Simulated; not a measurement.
# Au4Yb4Mg4, r2SCAN: a self-consistent calculation at fixed positions

Program: an electronic-structure code (development build), plane waves with its own PAW datasets. The cell is disordered. It was generated, and needn't be a real material.

## Input

Lengths are in Å, energies in eV and positions fractional. Keys for the starting density, mixing and convergence are left out.

```yaml
crystal:
  lattice:
    - [6.430103, -1.178231, 0.387252]
    - [0.948149, 6.673415, 0.88893]
    - [0.310518, -1.824094, 6.339807]
  atoms:
    - { symbol: Au, position: [0.359626, 0.413478, 0.104038] }
    - { symbol: Au, position: [0.067686, 0.328974, 0.389158] }
    - { symbol: Au, position: [0.314309, 0.888088, 0.827067] }
    - { symbol: Au, position: [0.439138, 0.375323, 0.714266] }
    - { symbol: Yb, position: [0.663078, 0.760707, 0.162412] }
    - { symbol: Yb, position: [0.007043, 0.518479, 0.819418] }
    - { symbol: Yb, position: [0.750438, 0.856164, 0.65958] }
    - { symbol: Yb, position: [0.65013, 0.23458, 0.309836] }
    - { symbol: Mg, position: [0.167099, 0.759763, 0.172249] }
    - { symbol: Mg, position: [0.172602, 0.004714, 0.51834] }
    - { symbol: Mg, position: [0.330989, 0.629425, 0.479243] }
    - { symbol: Mg, position: [0.981301, 0.116974, 0.957267] }
kpoints:
  mp_grid: { grid: [3, 3, 3], shift: [0.5, 0.5, 0.5] }
magnetization:
  spin_polarized: false
scf:
  occupations: { method: methfessel_paxton, width: 0.0529 }
  lower_state_search: standard
hamiltonian:
  pseudopotentials: { kind: paw }
  xc: r2scan
basis:
  ecutwfc: 500
```

## Result

- Free energy: -115583.3996 eV per cell, -9631.9500 eV per atom (its zero depends on the PAW datasets)
- Energy extrapolated to zero smearing: -115583.4000 eV per cell
- Valence electrons: 212
- k-points at the start of the run: 14
- Spin: not polarised

Electrons near each atom are the smooth valence density's integral over a sphere (radii in Å: Au 1.40, Yb 1.40, Mg 1.40). The spheres may overlap, only waves up to 11 Å⁻¹ are summed, and the values aren't ionic charges.

| Atom | Electrons |
|---|---|
| Au 1 | 18.08 |
| Au 2 | 17.97 |
| Au 3 | 17.97 |
| Au 4 | 17.93 |
| Yb 5 | 22.08 |
| Yb 6 | 22.11 |
| Yb 7 | 22.06 |
| Yb 8 | 22.07 |
| Mg 9 | 9.15 |
| Mg 10 | 9.13 |
| Mg 11 | 9.27 |
| Mg 12 | 9.01 |

Long-wave Fourier components of the smooth valence density, as its integral over the cell times exp(-iG·r), in electrons:

| h k l | d, Å | Re | Im |
|---|---|---|---|
| 0 1 0 | 6.732 | -16.3 | 4.08 |
| 1 0 0 | 6.471 | -6.77 | -8.14 |
| 0 0 1 | 6.466 | 0.43 | 3.96 |
| 0 1 -1 | 5.016 | 11.0 | 9.49 |
| 1 0 1 | 4.961 | 13.0 | 9.16 |
| 1 -1 0 | 4.691 | 8.86 | 22.3 |
| 1 1 0 | 4.640 | -11.2 | 18.4 |
| 0 1 1 | 4.376 | -26.5 | 18.6 |
| 1 0 -1 | 4.266 | -13.8 | -20.2 |
| 1 -1 1 | 4.227 | 12.9 | -4.36 |
| 1 1 1 | 3.795 | -4.93 | -21.0 |
| 1 1 -1 | 3.746 | -3.59 | 14.7 |
| 1 -1 -1 | 3.476 | -9.18 | -2.76 |
| 0 2 0 | 3.366 | -20.1 | 45.5 |

This state isn't known to be the ground state.
